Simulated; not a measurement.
# As4H12, PBE: a self-consistent calculation at fixed positions

Program: an electronic-structure code (development build), plane waves with its own PAW datasets. The cell is a known structure type with other elements put in, then strained and with its atoms displaced. It was generated, and needn't be a real material.

## Input

Lengths are in Å, energies in eV and positions fractional. Keys for the starting density, mixing and convergence are left out.

```yaml
crystal:
  lattice:
    - [6.355311, -0.206673, 0.009222]
    - [-0.206673, 6.408167, 0.001247]
    - [0.009222, 0.001247, 6.257192]
  atoms:
    - { symbol: As, position: [0.252092, 0.241957, 0.251018] }
    - { symbol: As, position: [0.248414, 0.759328, 0.734951] }
    - { symbol: As, position: [0.741925, 0.7653, 0.243037] }
    - { symbol: As, position: [0.758682, 0.247447, 0.757013] }
    - { symbol: H, position: [0.178992, 0.503599, 0.012233] }
    - { symbol: H, position: [0.98955, 0.686495, 0.48723] }
    - { symbol: H, position: [0.825511, 0.495651, 0.999388] }
    - { symbol: H, position: [0.984584, 0.312642, 0.490754] }
    - { symbol: H, position: [0.992555, 0.163777, 0.499175] }
    - { symbol: H, position: [0.496552, 0.998269, 0.674755] }
    - { symbol: H, position: [0.99946, 0.813545, 0.486627] }
    - { symbol: H, position: [0.508374, 0.999505, 0.299841] }
    - { symbol: H, position: [0.309375, 0.485855, 0.002962] }
    - { symbol: H, position: [0.511171, 0.00201, 0.18928] }
    - { symbol: H, position: [0.674167, 0.493428, 0.00315] }
    - { symbol: H, position: [0.493525, 0.008116, 0.815751] }
kpoints:
  mp_grid: { grid: [3, 3, 3], shift: [0.5, 0.0, 0.5] }
magnetization:
  spin_polarized: false
scf:
  occupations: { method: fermi_dirac }
  lower_state_search: "off"
hamiltonian:
  pseudopotentials: { kind: paw }
  xc: pbe
basis:
  ecutwfc: 420
```

## Result

- Free energy: -19600.6634 eV per cell, -1225.0415 eV per atom (its zero depends on the PAW datasets)
- Energy extrapolated to zero smearing: -19600.5022 eV per cell
- Valence electrons: 72
- k-points at the start of the run: 14
- Spin: not polarised

Electrons near each atom are the smooth valence density's integral over a sphere (radii in Å: As 1.40, H 0.66). The spheres may overlap, only waves up to 11 Å⁻¹ are summed, and the values aren't ionic charges.

| Atom | Electrons |
|---|---|
| As 1 | 13.53 |
| As 2 | 13.56 |
| As 3 | 13.55 |
| As 4 | 13.59 |
| H 5 | 0.68 |
| H 6 | 0.71 |
| H 7 | 0.61 |
| H 8 | 0.61 |
| H 9 | 0.61 |
| H 10 | 0.66 |
| H 11 | 0.71 |
| H 12 | 0.83 |
| H 13 | 0.69 |
| H 14 | 0.83 |
| H 15 | 0.60 |
| H 16 | 0.66 |

Long-wave Fourier components of the smooth valence density, as its integral over the cell times exp(-iG·r), in electrons:

| h k l | d, Å | Re | Im |
|---|---|---|---|
| 0 1 0 | 6.398 | 3.11 | -0.17 |
| 1 0 0 | 6.345 | 0.05 | 0.14 |
| 0 0 1 | 6.257 | -0.16 | -0.41 |
| 1 -1 0 | 4.659 | -3.08 | 1.00 |
| 0 1 1 | 4.475 | -2.88 | -2.14 |
| 0 1 -1 | 4.472 | -3.12 | -0.41 |
| 1 0 1 | 4.462 | -2.82 | 3.56 |
| 1 0 -1 | 4.449 | -2.87 | 0.62 |
| 1 1 0 | 4.366 | -2.73 | -0.78 |
| 1 -1 1 | 3.740 | 1.94 | -44.5 |
| 1 -1 -1 | 3.733 | -0.17 | 45.0 |
| 1 1 1 | 3.585 | 0.11 | 44.3 |
| 1 1 -1 | 3.577 | -2.44 | -44.0 |
| 0 2 0 | 3.199 | -37.7 | 1.83 |

This state isn't known to be the ground state.
